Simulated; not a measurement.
# Pb2S2, CAM-B3LYP: a self-consistent calculation at fixed positions

Program: an electronic-structure code (development build), plane waves with its own PAW datasets. The cell is strained, with displaced atoms. It was generated, and needn't be a real material.

## Input

Lengths are in Å, energies in eV and positions fractional. Keys for the starting density, mixing and convergence are left out.

```yaml
crystal:
  lattice:
    - [-2.893446, -0.010419, 2.878968]
    - [2.915836, 0.023449, 2.901359]
    - [0.033868, 5.729261, 0.01303]
  atoms:
    - { symbol: Pb, position: [0.990606, 0.987408, 0.980128] }
    - { symbol: Pb, position: [0.473387, 0.453041, 0.500807] }
    - { symbol: S, position: [0.997761, 0.961083, 0.52436] }
    - { symbol: S, position: [0.50445, 0.52326, 0.973677] }
kpoints:
  mp_grid: { grid: [3, 3, 2], shift: [0, 0, 0] }
magnetization:
  spin_polarized: false
scf:
  occupations: { method: fermi_dirac }
hamiltonian:
  pseudopotentials: { kind: paw }
  xc: cam_b3lyp
basis:
  ecutwfc: 420
```

## Result

The hybrid ran on the mesh above. Its free energy and density were then corrected to a 5×5×3 mesh, by adding the change that a BLYP run showed between the two meshes.

- Free energy: -25696.2843 eV per cell, -6424.0711 eV per atom (its zero depends on the PAW datasets)
- Valence electrons: 40
- k-points at the start of the run: 10
- Spin: not polarised

Electrons near each atom are the smooth valence density's integral over a sphere (radii in Å: Pb 1.40, S 1.32). The spheres may overlap, only waves up to 11 Å⁻¹ are summed, and the values aren't ionic charges.

| Atom | Electrons |
|---|---|
| Pb 1 | 11.95 |
| Pb 2 | 11.91 |
| S 3 | 5.42 |
| S 4 | 5.41 |

Long-wave Fourier components of the smooth valence density, as its integral over the cell times exp(-iG·r), in electrons:

| h k l | d, Å | Re | Im |
|---|---|---|---|
| 0 0 1 | 5.729 | -0.07 | 3.01 |
| 0 1 0 | 4.113 | 0.32 | -0.50 |
| 1 0 0 | 4.082 | 0.12 | -0.86 |
| 0 1 1 | 3.360 | 9.63 | 3.67 |
| 1 0 -1 | 3.332 | 10.1 | 0.95 |
| 0 1 -1 | 3.323 | 10.2 | 1.79 |
| 1 0 1 | 3.316 | 9.93 | 2.80 |
| 1 -1 0 | 2.904 | 19.5 | -1.34 |
| 1 1 0 | 2.890 | 18.5 | 4.34 |
| 0 0 2 | 2.865 | 18.8 | 1.71 |
| 1 1 1 | 2.585 | 0.46 | -1.43 |
| 1 -1 1 | 2.578 | 0.09 | 2.77 |
| 1 1 -1 | 2.576 | 0.72 | -4.17 |
| 0 1 2 | 2.363 | -0.03 | -0.27 |

This state isn't known to be the ground state.
